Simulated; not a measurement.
# As2Ir4, BLYP: a self-consistent calculation at fixed positions

Program: an electronic-structure code (development build), plane waves with its own PAW datasets. The cell is disordered. It was generated, and needn't be a real material.

## Input

Lengths are in Å, energies in eV and positions fractional. Keys for the starting density, mixing and convergence are left out.

```yaml
crystal:
  lattice:
    - [4.475344, -0.798902, -0.943961]
    - [0.019678, 4.737481, -0.415619]
    - [-0.075106, -0.537834, 4.608546]
  atoms:
    - { symbol: As, position: [0.163335, 0.659433, 0.860889] }
    - { symbol: As, position: [0.641882, 0.573781, 0.016978] }
    - { symbol: Ir, position: [0.136331, 0.641335, 0.353862] }
    - { symbol: Ir, position: [0.113935, 0.169246, 0.958519] }
    - { symbol: Ir, position: [0.657915, 0.131582, 0.220224] }
    - { symbol: Ir, position: [0.696351, 0.77108, 0.575484] }
kpoints:
  mp_grid: { grid: [4, 4, 4], shift: [0.0, 0.5, 0.5] }
magnetization:
  spin_polarized: false
scf:
  occupations: { method: fermi_dirac }
  lower_state_search: "off"
hamiltonian:
  pseudopotentials: { kind: paw }
  xc: blyp
basis:
  ecutwfc: 420
```

## Result

- Free energy: -57570.8753 eV per cell, -9595.1459 eV per atom (its zero depends on the PAW datasets)
- Energy extrapolated to zero smearing: -57570.7776 eV per cell
- Valence electrons: 98
- k-points at the start of the run: 32
- Spin: not polarised

Electrons near each atom are the smooth valence density's integral over a sphere (radii in Å: As 1.40, Ir 1.40). The spheres may overlap, only waves up to 11 Å⁻¹ are summed, and the values aren't ionic charges.

| Atom | Electrons |
|---|---|
| As 1 | 15.12 |
| As 2 | 14.78 |
| Ir 3 | 16.48 |
| Ir 4 | 16.22 |
| Ir 5 | 16.01 |
| Ir 6 | 16.36 |

Long-wave Fourier components of the smooth valence density, as its integral over the cell times exp(-iG·r), in electrons:

| h k l | d, Å | Re | Im |
|---|---|---|---|
| 0 1 0 | 4.566 | -8.77 | 17.9 |
| 1 0 0 | 4.462 | 5.68 | 3.89 |
| 0 0 1 | 4.417 | 15.3 | -5.90 |
| 0 1 -1 | 3.639 | 6.87 | -12.9 |
| 1 0 -1 | 3.590 | -4.90 | -13.3 |
| 1 -1 0 | 3.562 | -2.74 | 6.34 |
| 1 1 0 | 2.916 | -1.00 | 6.74 |
| 1 1 -1 | 2.872 | -1.40 | -9.82 |
| 0 1 1 | 2.852 | -12.7 | -15.4 |
| 1 0 1 | 2.824 | 8.74 | -0.86 |
| 1 -1 -1 | 2.774 | 9.45 | -17.9 |
| 1 -1 1 | 2.771 | 5.31 | 9.89 |
| 0 2 0 | 2.283 | -11.2 | -32.2 |
| 0 2 -1 | 2.260 | 12.5 | -10.2 |

This state isn't known to be the ground state.
